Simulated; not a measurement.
# Ag2Sb2Ba2, a composed functional: a self-consistent calculation at fixed positions

Program: an electronic-structure code (development build), plane waves with its own PAW datasets. The cell matches entry 1509224 of the Crystallography Open Database, at 0.989 times its volume per atom.

## Input

Lengths are in Å, energies in eV and positions fractional. Keys for the starting density, mixing and convergence are left out.

```yaml
crystal:
  lattice:
    - [2.409834, 4.17395, 0.0]
    - [-2.409834, 4.17395, 0.0]
    - [0.0, 0.0, 9.144116]
  atoms:
    - { symbol: Ag, position: [0.0, 0.0, 0.0] }
    - { symbol: Ag, position: [0.0, 0.0, 0.5] }
    - { symbol: Sb, position: [0.3333, 0.3334, 0.75] }
    - { symbol: Sb, position: [0.6666, 0.6667, 0.25] }
    - { symbol: Ba, position: [0.3333, 0.3334, 0.25] }
    - { symbol: Ba, position: [0.6666, 0.6667, 0.75] }
kpoints:
  mp_grid: { grid: [3, 3, 1], shift: [0, 0, 0] }
magnetization:
  spin_polarized: false
scf:
  occupations: { method: methfessel_paxton, width: 0.0992 }
hamiltonian:
  pseudopotentials: { kind: paw }
  xc:
    exchange: pbe
    correlation: pbe
    exx: { coeff: 0.157, omega: 0.105 }
basis:
  ecutwfc: 420
```

## Result

The hybrid ran on the mesh above. Its free energy and density were then corrected to a 4×4×2 mesh, by adding the change that a PBE run showed between the two meshes.

- Free energy: -40061.2901 eV per cell, -6676.8817 eV per atom (its zero depends on the PAW datasets)
- Valence electrons: 88
- k-points at the start of the run: 4
- Spin: not polarised

Electrons near each atom are the smooth valence density's integral over a sphere (radii in Å: Ag 1.40, Sb 1.40, Ba 1.40). The spheres may overlap, only waves up to 11 Å⁻¹ are summed, and the values aren't ionic charges.

| Atom | Electrons |
|---|---|
| Ag 1 | 17.89 |
| Ag 2 | 17.89 |
| Sb 3 | 13.32 |
| Sb 4 | 13.32 |
| Ba 5 | 7.63 |
| Ba 6 | 7.63 |

Long-wave Fourier components of the smooth valence density, as its integral over the cell times exp(-iG·r), in electrons:

| h k l | d, Å | Re | Im |
|---|---|---|---|
| 0 0 2 | 4.572 | -4.08 | 0.00 |
| 0 1 0 | 4.174 | 13.9 | 0.01 |
| 1 0 0 | 4.174 | 13.9 | -0.01 |
| 1 1 0 | 4.174 | 13.9 | 0.00 |
| 0 1 1 | 3.797 | 9.87 | 0.00 |
| 0 1 -1 | 3.797 | -9.87 | 0.00 |
| 1 0 1 | 3.797 | 9.87 | 0.00 |
| 1 0 -1 | 3.797 | -9.87 | 0.00 |
| 1 1 1 | 3.797 | -9.92 | 0.00 |
| 1 1 -1 | 3.797 | 9.92 | 0.00 |
| 0 1 2 | 3.083 | 38.4 | 0.00 |
| 0 1 -2 | 3.083 | 38.4 | 0.00 |
| 1 0 2 | 3.083 | 38.4 | 0.00 |
| 1 0 -2 | 3.083 | 38.4 | 0.00 |

This state isn't known to be the ground state.
